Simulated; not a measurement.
# Nb2Sn2S2, BLYP: a self-consistent calculation at fixed positions

Program: an electronic-structure code (development build), plane waves with its own PAW datasets. The cell is a known structure type with other elements put in, at an estimated volume. It was generated, and needn't be a real material.

## Input

Lengths are in Å, energies in eV and positions fractional. Keys for the starting density, mixing and convergence are left out.

```yaml
crystal:
  lattice:
    - [0.0, 0.0, 4.91309551]
    - [3.52813482, 0.0, 0.0]
    - [1.76406691, 6.28276983, -2.45654776]
  atoms:
    - { symbol: Nb, position: [0.6188, 0.8812, 0.2376] }
    - { symbol: Nb, position: [0.3812, 0.1188, 0.7624] }
    - { symbol: Sn, position: [0.221, 0.5, 0.0] }
    - { symbol: Sn, position: [0.779, 0.5, 0.0] }
    - { symbol: S, position: [0.211, 0.789, 0.422] }
    - { symbol: S, position: [0.789, 0.211, 0.578] }
kpoints:
  mp_grid: { grid: [4, 5, 3], shift: [0.5, 0.5, 0.0] }
magnetization:
  spin_polarized: false
scf:
  occupations: { method: fermi_dirac }
  lower_state_search: "off"
hamiltonian:
  pseudopotentials: { kind: paw }
  xc: blyp
basis:
  ecutwfc: 420
```

## Result

- Free energy: -23021.4734 eV per cell, -3836.9122 eV per atom (its zero depends on the PAW datasets)
- Energy extrapolated to zero smearing: -23021.4334 eV per cell
- Valence electrons: 66
- k-points at the start of the run: 30
- Spin: not polarised

Electrons near each atom are the smooth valence density's integral over a sphere (radii in Å: Nb 1.40, Sn 1.40, S 1.32). The spheres may overlap, only waves up to 11 Å⁻¹ are summed, and the values aren't ionic charges.

| Atom | Electrons |
|---|---|
| Nb 1 | 11.47 |
| Nb 2 | 11.47 |
| Sn 3 | 13.15 |
| Sn 4 | 13.15 |
| S 5 | 5.31 |
| S 6 | 5.31 |

Long-wave Fourier components of the smooth valence density, as its integral over the cell times exp(-iG·r), in electrons:

| h k l | d, Å | Re | Im |
|---|---|---|---|
| 0 0 1 | 6.283 | 17.2 | 0.00 |
| 1 0 -1 | 4.576 | -8.18 | 0.00 |
| 1 0 0 | 4.576 | -8.18 | 0.00 |
| 0 1 0 | 3.397 | -5.30 | 0.00 |
| 0 1 1 | 3.397 | -5.30 | 0.00 |
| 1 0 1 | 3.187 | 8.04 | 0.00 |
| 1 0 -2 | 3.187 | 8.04 | 0.00 |
| 0 0 2 | 3.141 | 6.16 | 0.00 |
| 1 1 0 | 2.866 | -10.9 | 0.00 |
| 1 -1 -1 | 2.866 | -10.9 | 0.00 |
| 0 1 -1 | 2.698 | -25.0 | 0.00 |
| 0 1 2 | 2.698 | -25.0 | 0.00 |
| 1 1 -1 | 2.607 | -7.10 | 0.00 |
| 1 -1 0 | 2.607 | -7.10 | 0.00 |

This state isn't known to be the ground state.
